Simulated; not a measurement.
# Pb4S4, RPBE: a self-consistent calculation at fixed positions

Program: an electronic-structure code (development build), plane waves with its own PAW datasets. The cell is strained, with displaced atoms. It was generated, and needn't be a real material.

## Input

Lengths are in Å, energies in eV and positions fractional. Keys for the starting density, mixing and convergence are left out.

```yaml
crystal:
  lattice:
    - [-5.922196, 0.105041, -0.080019]
    - [0.080019, -0.033701, 6.06965]
    - [2.816048, 6.237082, -3.028517]
  atoms:
    - { symbol: Pb, position: [0.02198, 0.06962, 0.014385] }
    - { symbol: Pb, position: [0.517798, 0.50149, 0.99229] }
    - { symbol: Pb, position: [0.76355, 0.257157, 0.50424] }
    - { symbol: Pb, position: [0.217406, 0.749689, 0.511381] }
    - { symbol: S, position: [0.798614, 0.729806, 0.507374] }
    - { symbol: S, position: [0.224995, 0.273526, 0.458086] }
    - { symbol: S, position: [0.974907, 0.504213, 0.981996] }
    - { symbol: S, position: [0.547395, 0.013387, 0.005888] }
kpoints:
  mp_grid: { grid: [4, 4, 3], shift: [0.5, 0.0, 0.0] }
magnetization:
  spin_polarized: false
scf:
  occupations: { method: fermi_dirac }
  lower_state_search: "off"
hamiltonian:
  pseudopotentials: { kind: paw }
  xc: rpbe
basis:
  ecutwfc: 420
```

## Result

- Free energy: -51312.5764 eV per cell, -6414.0721 eV per atom (its zero depends on the PAW datasets)
- Energy extrapolated to zero smearing: -51312.5760 eV per cell
- Valence electrons: 80
- k-points at the start of the run: 24
- Spin: not polarised

Electrons near each atom are the smooth valence density's integral over a sphere (radii in Å: Pb 1.40, S 1.32). The spheres may overlap, only waves up to 11 Å⁻¹ are summed, and the values aren't ionic charges.

| Atom | Electrons |
|---|---|
| Pb 1 | 11.89 |
| Pb 2 | 11.81 |
| Pb 3 | 11.83 |
| Pb 4 | 11.95 |
| S 5 | 5.32 |
| S 6 | 5.27 |
| S 7 | 5.26 |
| S 8 | 5.23 |

Long-wave Fourier components of the smooth valence density, as its integral over the cell times exp(-iG·r), in electrons:

| h k l | d, Å | Re | Im |
|---|---|---|---|
| 0 0 1 | 6.270 | 0.12 | -0.05 |
| 0 1 -1 | 5.484 | 3.22 | -3.04 |
| 0 1 0 | 5.440 | -2.81 | -4.80 |
| 1 0 0 | 5.424 | 5.50 | 1.88 |
| 1 0 -1 | 5.282 | -3.99 | 2.40 |
| 1 -1 0 | 4.294 | -0.75 | -0.06 |
| 1 1 -1 | 4.182 | -0.78 | -8.05 |
| 1 -1 1 | 3.597 | 22.0 | 1.46 |
| 1 1 0 | 3.507 | 19.5 | -3.70 |
| 1 -1 -1 | 3.491 | 20.1 | 5.61 |
| 1 0 1 | 3.471 | -4.68 | 0.49 |
| 0 1 -2 | 3.459 | -4.03 | 0.13 |
| 1 1 -2 | 3.452 | 20.0 | 0.35 |
| 0 1 1 | 3.426 | -1.26 | -5.30 |

This state isn't known to be the ground state.
